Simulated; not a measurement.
# Sr2O6NH3, a composed functional: a self-consistent calculation at fixed positions

Program: an electronic-structure code (development build), plane waves with its own PAW datasets. The cell comes from a database entry, at a slightly scaled volume.

## Input

Lengths are in Å, energies in eV and positions fractional. Keys for the starting density, mixing and convergence are left out.

```yaml
crystal:
  lattice:
    - [3.353769, 5.808896, 0.0]
    - [-3.353769, 5.808896, 0.0]
    - [0.0, 0.0, 3.614454]
  atoms:
    - { symbol: Sr, position: [0.6667, 0.6666, 0.0] }
    - { symbol: Sr, position: [0.3333, 0.3334, 0.0] }
    - { symbol: O, position: [0.0, 0.19, 0.0] }
    - { symbol: O, position: [0.19, 0.81, 0.0] }
    - { symbol: O, position: [0.81, 0.0, 0.0] }
    - { symbol: "N", position: [0.0, 0.0, 0.0] }
    - { symbol: O, position: [0.4532, 0.0, 0.5] }
    - { symbol: O, position: [0.0, 0.5468, 0.5] }
    - { symbol: O, position: [0.5468, 0.4532, 0.5] }
    - { symbol: H, position: [0.306194, 0.000237, 0.5] }
    - { symbol: H, position: [0.000237, 0.693569, 0.5] }
    - { symbol: H, position: [0.693569, 0.306194, 0.5] }
kpoints:
  mp_grid: { grid: [3, 3, 5], shift: [0.0, 0.0, 0.5] }
magnetization:
  spin_polarized: false
scf:
  occupations: { method: cold, width: 0.0128 }
  lower_state_search: "off"
hamiltonian:
  pseudopotentials: { kind: paw }
  xc: { exchange: r2scan, correlation: pbe }
basis:
  ecutwfc: 500
```

## Result

- Free energy: -10958.4296 eV per cell, -913.2025 eV per atom (its zero depends on the PAW datasets)
- Energy extrapolated to zero smearing: -10958.4296 eV per cell
- Valence electrons: 64
- k-points at the start of the run: 15
- Spin: not polarised

Electrons near each atom are the smooth valence density's integral over a sphere (radii in Å: Sr 1.40, O 0.95, N 1.02, H 0.66). The spheres may overlap, only waves up to 11 Å⁻¹ are summed, and the values aren't ionic charges.

| Atom | Electrons |
|---|---|
| Sr 1 | 7.99 |
| Sr 2 | 8.00 |
| O 3 | 5.96 |
| O 4 | 5.96 |
| O 5 | 5.96 |
| N 6 | 6.51 |
| O 7 | 5.85 |
| O 8 | 5.85 |
| O 9 | 5.85 |
| H 10 | 1.03 |
| H 11 | 1.03 |
| H 12 | 1.03 |

Long-wave Fourier components of the smooth valence density, as its integral over the cell times exp(-iG·r), in electrons:

| h k l | d, Å | Re | Im |
|---|---|---|---|
| 0 1 0 | 5.809 | 1.06 | 0.00 |
| 1 0 0 | 5.809 | 1.07 | 0.00 |
| 1 1 0 | 5.809 | 1.07 | 0.00 |
| 0 0 1 | 3.615 | 12.3 | 0.00 |
| 1 -1 0 | 3.354 | 7.50 | -1.53 |
| 1 2 0 | 3.354 | 7.50 | -1.53 |
| 2 1 0 | 3.354 | 7.49 | 1.53 |
| 0 1 1 | 3.069 | 10.2 | 0.00 |
| 0 1 -1 | 3.069 | 10.2 | 0.00 |
| 1 0 1 | 3.069 | 10.2 | 0.00 |
| 1 0 -1 | 3.069 | 10.2 | 0.00 |
| 1 1 1 | 3.069 | 10.2 | 0.00 |
| 1 1 -1 | 3.069 | 10.2 | 0.00 |
| 0 2 0 | 2.904 | 7.97 | 0.00 |

This state isn't known to be the ground state.
